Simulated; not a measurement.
# Ta2Ga6, r2SCAN: a self-consistent calculation at fixed positions

Program: an electronic-structure code (development build), plane waves with its own PAW datasets. The cell is a slab in vacuum. It was generated, and needn't be a real material.

## Input

Lengths are in Å, energies in eV and positions fractional. Keys for the starting density, mixing and convergence are left out.

```yaml
crystal:
  lattice:
    - [3.65528, 0.0, 0.0]
    - [1.850459, -4.677329, 0.0]
    - [0.0, 0.0, 14.054339]
  atoms:
    - { symbol: Ta, position: [0.126775, 0.744247, 0.212114] }
    - { symbol: Ta, position: [0.305806, 0.447255, 0.449582] }
    - { symbol: Ga, position: [0.594078, 0.861056, 0.096782] }
    - { symbol: Ga, position: [0.724017, 0.599219, 0.329393] }
    - { symbol: Ga, position: [0.27751, 0.453533, 0.029592] }
    - { symbol: Ga, position: [0.46191, 0.160483, 0.274472] }
    - { symbol: Ga, position: [0.861099, 0.317034, 0.149951] }
    - { symbol: Ga, position: [0.013405, 0.033651, 0.401076] }
kpoints:
  mp_grid: { grid: [5, 4, 1], shift: [0.5, 0.5, 0.0] }
magnetization:
  spin_polarized: false
scf:
  occupations: { method: fermi_dirac }
  lower_state_search: "off"
hamiltonian:
  pseudopotentials: { kind: paw }
  xc: r2scan
basis:
  ecutwfc: 500
```

## Result

- Free energy: -42626.0791 eV per cell, -5328.2599 eV per atom (its zero depends on the PAW datasets)
- Energy extrapolated to zero smearing: -42625.9890 eV per cell
- Valence electrons: 104
- k-points at the start of the run: 10
- Spin: not polarised

Electrons near each atom are the smooth valence density's integral over a sphere (radii in Å: Ta 1.40, Ga 1.40). The spheres may overlap, only waves up to 11 Å⁻¹ are summed, and the values aren't ionic charges.

| Atom | Electrons |
|---|---|
| Ta 1 | 11.44 |
| Ta 2 | 11.02 |
| Ga 3 | 12.24 |
| Ga 4 | 12.52 |
| Ga 5 | 11.94 |
| Ga 6 | 12.41 |
| Ga 7 | 12.35 |
| Ga 8 | 12.22 |

Long-wave Fourier components of the smooth valence density, as its integral over the cell times exp(-iG·r), in electrons:

| h k l | d, Å | Re | Im |
|---|---|---|---|
| 0 0 1 | 14.054 | 3.14 | -67.2 |
| 0 0 2 | 7.027 | -3.45 | -0.28 |
| 0 0 3 | 4.685 | 3.29 | -20.4 |
| 0 1 0 | 4.677 | -9.46 | -3.40 |
| 0 1 1 | 4.438 | -4.68 | 3.65 |
| 0 1 -1 | 4.438 | -3.67 | 2.59 |
| 0 1 2 | 3.894 | -6.39 | -1.72 |
| 0 1 -2 | 3.894 | -11.6 | -3.39 |
| 0 0 4 | 3.514 | -5.39 | -1.90 |
| 1 1 0 | 3.410 | -2.85 | 6.15 |
| 1 0 0 | 3.399 | -1.95 | -2.38 |
| 1 1 1 | 3.314 | -11.2 | 4.30 |
| 1 1 -1 | 3.314 | -7.75 | -0.35 |
| 0 1 3 | 3.310 | -3.98 | 2.75 |

This state isn't known to be the ground state.
